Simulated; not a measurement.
# Se4TiZrS, r2SCAN: a self-consistent calculation at fixed positions

Program: an electronic-structure code (development build), plane waves with its own PAW datasets. The cell is a crystal's, with a point defect. It was generated, and needn't be a real material.

## Input

Lengths are in Å, energies in eV and positions fractional. Keys for the starting density, mixing and convergence are left out.

```yaml
crystal:
  lattice:
    - [6.248211, -0.012774, -0.001774]
    - [-0.007683, 3.763879, -7.0e-05]
    - [-0.001803, -0.000118, 6.391203]
  atoms:
    - { symbol: Se, position: [0.220965, 0.957806, 0.368683] }
    - { symbol: Se, position: [0.729486, 0.035106, 0.700655] }
    - { symbol: Ti, position: [0.013252, 0.019285, 0.008701] }
    - { symbol: Se, position: [0.277816, 0.476783, 0.827374] }
    - { symbol: Se, position: [0.74912, 0.49045, 0.161479] }
    - { symbol: Zr, position: [0.025903, 0.506398, 0.535179] }
    - { symbol: S, position: [0.493699, 0.590939, 0.611374] }
kpoints:
  mp_grid: { grid: [3, 5, 3], shift: [0.5, 0.0, 0.0] }
magnetization:
  spin_polarized: false
scf:
  occupations: { method: fermi_dirac }
  lower_state_search: "off"
hamiltonian:
  pseudopotentials: { kind: paw }
  xc: r2scan
basis:
  ecutwfc: 500
```

## Result

- Free energy: -29520.5094 eV per cell, -4217.2156 eV per atom (its zero depends on the PAW datasets)
- Energy extrapolated to zero smearing: -29520.4550 eV per cell
- Valence electrons: 94
- k-points at the start of the run: 23
- Spin: not polarised

Electrons near each atom are the smooth valence density's integral over a sphere (radii in Å: Se 1.40, Ti 1.40, Zr 1.40, S 1.32). The spheres may overlap, only waves up to 11 Å⁻¹ are summed, and the values aren't ionic charges.

| Atom | Electrons |
|---|---|
| Se 1 | 15.37 |
| Se 2 | 15.21 |
| Ti 3 | 10.67 |
| Se 4 | 15.62 |
| Se 5 | 14.99 |
| Zr 6 | 10.23 |
| S 7 | 5.72 |

Long-wave Fourier components of the smooth valence density, as its integral over the cell times exp(-iG·r), in electrons:

| h k l | d, Å | Re | Im |
|---|---|---|---|
| 0 0 1 | 6.391 | -2.88 | 8.31 |
| 1 0 0 | 6.248 | 13.3 | -2.20 |
| 1 0 -1 | 4.469 | 0.88 | 13.2 |
| 1 0 1 | 4.467 | 3.02 | -0.01 |
| 0 1 0 | 3.764 | -2.43 | -0.87 |
| 0 1 -1 | 3.243 | -10.9 | -3.58 |
| 0 1 1 | 3.243 | -2.17 | -5.92 |
| 1 -1 0 | 3.230 | 1.72 | 1.45 |
| 1 1 0 | 3.218 | 10.8 | -0.60 |
| 0 0 2 | 3.196 | -7.90 | -2.36 |
| 2 0 0 | 3.124 | -27.0 | -6.05 |
| 1 -1 -1 | 2.883 | 50.1 | 1.56 |
| 1 -1 1 | 2.882 | -22.4 | 2.10 |
| 1 1 -1 | 2.875 | 42.5 | 4.01 |

This state isn't known to be the ground state.
